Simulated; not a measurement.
# Pb2V2O6, PBE +U: a self-consistent calculation at fixed positions

Program: an electronic-structure code (development build), plane waves with its own PAW datasets. The cell matches entry 4004041 of the Crystallography Open Database, at 0.985 times its volume per atom.

## Input

Lengths are in Å, energies in eV and positions fractional. Keys for the starting density, mixing and convergence are left out.

```yaml
crystal:
  lattice:
    - [3.78434036, 3.78434036, 0.0]
    - [0.0, 3.78434036, 4.62672224]
    - [3.78434036, 0.0, 4.62672224]
  atoms:
    - { symbol: Pb, position: [0.0, 0.0, 0.0], spin: 0.0 }
    - { symbol: Pb, position: [0.5, 0.5, 0.5], spin: 0.0 }
    - { symbol: V, position: [0.21615, 0.28385, 0.28385], spin: 2.0 }
    - { symbol: V, position: [0.71615, 0.78385, 0.78385], spin: -2.0 }
    - { symbol: O, position: [0.39565, 0.10435, 0.10435], spin: 0.0 }
    - { symbol: O, position: [0.89565, 0.60435, 0.60435], spin: 0.0 }
    - { symbol: O, position: [0.40405, 0.59595, 0.09595], spin: 0.0 }
    - { symbol: O, position: [0.90405, 0.09595, 0.59595], spin: 0.0 }
    - { symbol: O, position: [0.40405, 0.09595, 0.59595], spin: 0.0 }
    - { symbol: O, position: [0.90405, 0.59595, 0.09595], spin: 0.0 }
kpoints:
  mp_grid: { grid: [4, 4, 4], shift: [0.0, 0.0, 0.0] }
magnetization:
  spin_polarized: true
scf:
  occupations: { method: gaussian, width: 0.0278 }
  lower_state_search: "off"
hamiltonian:
  pseudopotentials: { kind: paw }
  xc: pbe
  hubbard: { projectors: atomic, sites: [{ species: V, l: d, u_eff: 5.69 }] }
basis:
  ecutwfc: 420
```

## Result

- Free energy: -33034.2986 eV per cell, -3303.4299 eV per atom (its zero depends on the PAW datasets)
- Energy extrapolated to zero smearing: -33034.2986 eV per cell
- Valence electrons: 90
- k-points at the start of the run: 13
- Spin: collinear
- Total spin moment of the cell: about 0.0 μB

Electrons near each atom are the smooth valence density's integral over a sphere (radii in Å: Pb 1.40, V 1.40, O 0.95). The spheres may overlap, only waves up to 11 Å⁻¹ are summed, and the values aren't ionic charges. The spin moments are the program's own, from other spheres that don't overlap.

| Atom | Electrons | Spin moment, μB |
|---|---|---|
| Pb 1 | 11.97 | 0.00 |
| Pb 2 | 11.97 | 0.00 |
| V 3 | 13.45 | 0.79 |
| V 4 | 13.45 | -0.79 |
| O 5 | 5.71 | -0.12 |
| O 6 | 5.71 | 0.12 |
| O 7 | 5.73 | 0.00 |
| O 8 | 5.73 | 0.00 |
| O 9 | 5.73 | 0.00 |
| O 10 | 5.73 | 0.00 |

Long-wave Fourier components of the smooth valence density, as its integral over the cell times exp(-iG·r), in electrons:

| h k l | d, Å | Re | Im |
|---|---|---|---|
| 0 1 1 | 4.627 | -3.18 | 18.1 |
| 1 0 1 | 3.784 | -10.5 | 0.00 |
| 1 1 0 | 3.784 | -10.5 | 0.00 |
| 1 0 -1 | 2.929 | 27.1 | -1.84 |
| 1 1 2 | 2.929 | 27.1 | 1.84 |
| 1 2 1 | 2.929 | 27.1 | 1.84 |
| 1 -1 0 | 2.929 | 27.1 | -1.84 |
| 0 1 -1 | 2.676 | 19.8 | 0.00 |
| 2 1 1 | 2.676 | 19.8 | 0.00 |
| 0 0 2 | 2.316 | 5.80 | -15.3 |
| 0 2 0 | 2.316 | 5.80 | -15.3 |
| 2 0 0 | 2.316 | 5.80 | 15.3 |
| 2 2 2 | 2.316 | 5.80 | -15.3 |
| 0 2 2 | 2.313 | 2.51 | -23.5 |

This state isn't known to be the ground state.
